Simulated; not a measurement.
# CrF6Mg, a composed functional: a self-consistent calculation at fixed positions

Program: an electronic-structure code (development build), plane waves with its own PAW datasets. The cell matches entry 1525281 of the Crystallography Open Database, at 1.034 times its volume per atom.

## Input

Lengths are in Å, energies in eV and positions fractional. Keys for the starting density, mixing and convergence are left out.

```yaml
crystal:
  lattice:
    - [5.148913, 0.0, 0.0]
    - [-2.574456, 4.459094, 0.0]
    - [0.0, -2.972726, 4.430836]
  atoms:
    - { symbol: Cr, position: [0.0, 0.0, 0.0] }
    - { symbol: F, position: [0.245, 0.9, 0.76] }
    - { symbol: F, position: [0.86, 0.105, 0.76] }
    - { symbol: F, position: [0.655, 0.515, 0.76] }
    - { symbol: F, position: [0.755, 0.1, 0.24] }
    - { symbol: F, position: [0.14, 0.895, 0.24] }
    - { symbol: F, position: [0.345, 0.485, 0.24] }
    - { symbol: Mg, position: [0.5, 0.0, 0.5] }
kpoints:
  mp_grid: { grid: [4, 5, 4], shift: [0.5, 0.5, 0.5] }
magnetization:
  spin_polarized: false
scf:
  occupations: { method: fermi_dirac }
  lower_state_search: "off"
hamiltonian:
  pseudopotentials: { kind: paw }
  xc: { exchange: r2scan, correlation: pbe }
basis:
  ecutwfc: 500
```

## Result

- Free energy: -10173.5441 eV per cell, -1271.6930 eV per atom (its zero depends on the PAW datasets)
- Energy extrapolated to zero smearing: -10173.3614 eV per cell
- Valence electrons: 66
- k-points at the start of the run: 40
- Spin: not polarised

Electrons near each atom are the smooth valence density's integral over a sphere (radii in Å: Cr 1.40, F 0.96, Mg 1.40). The spheres may overlap, only waves up to 11 Å⁻¹ are summed, and the values aren't ionic charges.

| Atom | Electrons |
|---|---|
| Cr 1 | 14.50 |
| F 2 | 6.76 |
| F 3 | 6.76 |
| F 4 | 6.76 |
| F 5 | 6.76 |
| F 6 | 6.76 |
| F 7 | 6.76 |
| Mg 8 | 9.79 |

Long-wave Fourier components of the smooth valence density, as its integral over the cell times exp(-iG·r), in electrons:

| h k l | d, Å | Re | Im |
|---|---|---|---|
| 0 0 1 | 4.431 | 5.29 | 0.00 |
| 0 1 -1 | 4.228 | 4.14 | 0.00 |
| 1 0 0 | 4.228 | 4.14 | 0.00 |
| 1 -1 0 | 4.228 | 4.14 | 0.00 |
| 1 0 -1 | 3.703 | 24.9 | 0.00 |
| 0 1 0 | 3.703 | 24.9 | 0.00 |
| 1 -1 1 | 3.703 | 24.9 | 0.00 |
| 0 1 -2 | 2.665 | 9.00 | 0.00 |
| 1 0 1 | 2.665 | 9.00 | 0.00 |
| 1 -1 -1 | 2.665 | 9.00 | 0.00 |
| 2 -1 0 | 2.575 | 1.62 | 0.00 |
| 1 1 -1 | 2.575 | 1.62 | 0.00 |
| 1 -2 1 | 2.575 | 1.62 | 0.00 |
| 0 1 1 | 2.284 | 0.88 | 0.00 |

This state isn't known to be the ground state.
